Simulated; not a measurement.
# BiO2H4, PBE: a self-consistent calculation at fixed positions

Program: an electronic-structure code (development build), plane waves with its own PAW datasets. The system is an isolated atom, molecule or cluster in a periodic box.

## Input

Lengths are in Å, energies in eV and positions fractional. Keys for the starting density, mixing and convergence are left out.

```yaml
crystal:
  lattice:
    - [12.891847, 0.0, 0.0]
    - [0.0, 12.891847, 0.0]
    - [0.0, 0.0, 12.891847]
  atoms:
    - { symbol: Bi, position: [0.5, 0.5, 0.5] }
    - { symbol: O, position: [0.63352964, 0.5, 0.592633587] }
    - { symbol: H, position: [0.636312578, 0.5, 0.667823457] }
    - { symbol: H, position: [0.704932693, 0.5, 0.568908802] }
    - { symbol: O, position: [0.36647036, 0.5, 0.592633587] }
    - { symbol: H, position: [0.363687422, 0.5, 0.667823457] }
    - { symbol: H, position: [0.295067307, 0.5, 0.568908802] }
kpoints:
  mp_grid: { grid: [1, 1, 1], shift: [0.0, 0.0, 0.0] }
magnetization:
  spin_polarized: false
scf:
  occupations: { method: fermi_dirac }
  lower_state_search: "off"
hamiltonian:
  pseudopotentials: { kind: paw }
  xc: pbe
total_charge: -1
basis:
  ecutwfc: 420
```

## Result

- Free energy: -13591.3532 eV per cell, -1941.6219 eV per atom (its zero depends on the PAW datasets)
- Energy extrapolated to zero smearing: -13591.2589 eV per cell
- Valence electrons: 32
- k-points at the start of the run: 1
- Spin: not polarised

Electrons near each atom are the smooth valence density's integral over a sphere (radii in Å: Bi 1.40, O 0.95, H 0.66). The spheres may overlap, only waves up to 11 Å⁻¹ are summed, and the values aren't ionic charges.

| Atom | Electrons |
|---|---|
| Bi 1 | 12.97 |
| O 2 | 6.05 |
| H 3 | 1.03 |
| H 4 | 1.04 |
| O 5 | 6.05 |
| H 6 | 1.03 |
| H 7 | 1.04 |

Long-wave Fourier components of the smooth valence density, as its integral over the cell times exp(-iG·r), in electrons:

| h k l | d, Å | Re | Im |
|---|---|---|---|
| 0 0 1 | 12.892 | -27.4 | 9.17 |
| 0 1 0 | 12.892 | -30.5 | 0.00 |
| 1 0 0 | 12.892 | -24.6 | 0.00 |
| 0 1 1 | 9.116 | 26.2 | -8.85 |
| 0 1 -1 | 9.116 | 26.2 | 8.85 |
| 1 0 1 | 9.116 | 21.7 | -5.47 |
| 1 0 -1 | 9.116 | 21.7 | 5.47 |
| 1 1 0 | 9.116 | 23.5 | 0.00 |
| 1 -1 0 | 9.116 | 23.5 | 0.00 |
| 1 1 1 | 7.443 | -20.8 | 5.34 |
| 1 1 -1 | 7.443 | -20.8 | -5.34 |
| 1 -1 1 | 7.443 | -20.8 | 5.34 |
| 1 -1 -1 | 7.443 | -20.8 | -5.34 |
| 0 0 2 | 6.446 | 17.5 | -13.0 |

This state isn't known to be the ground state.
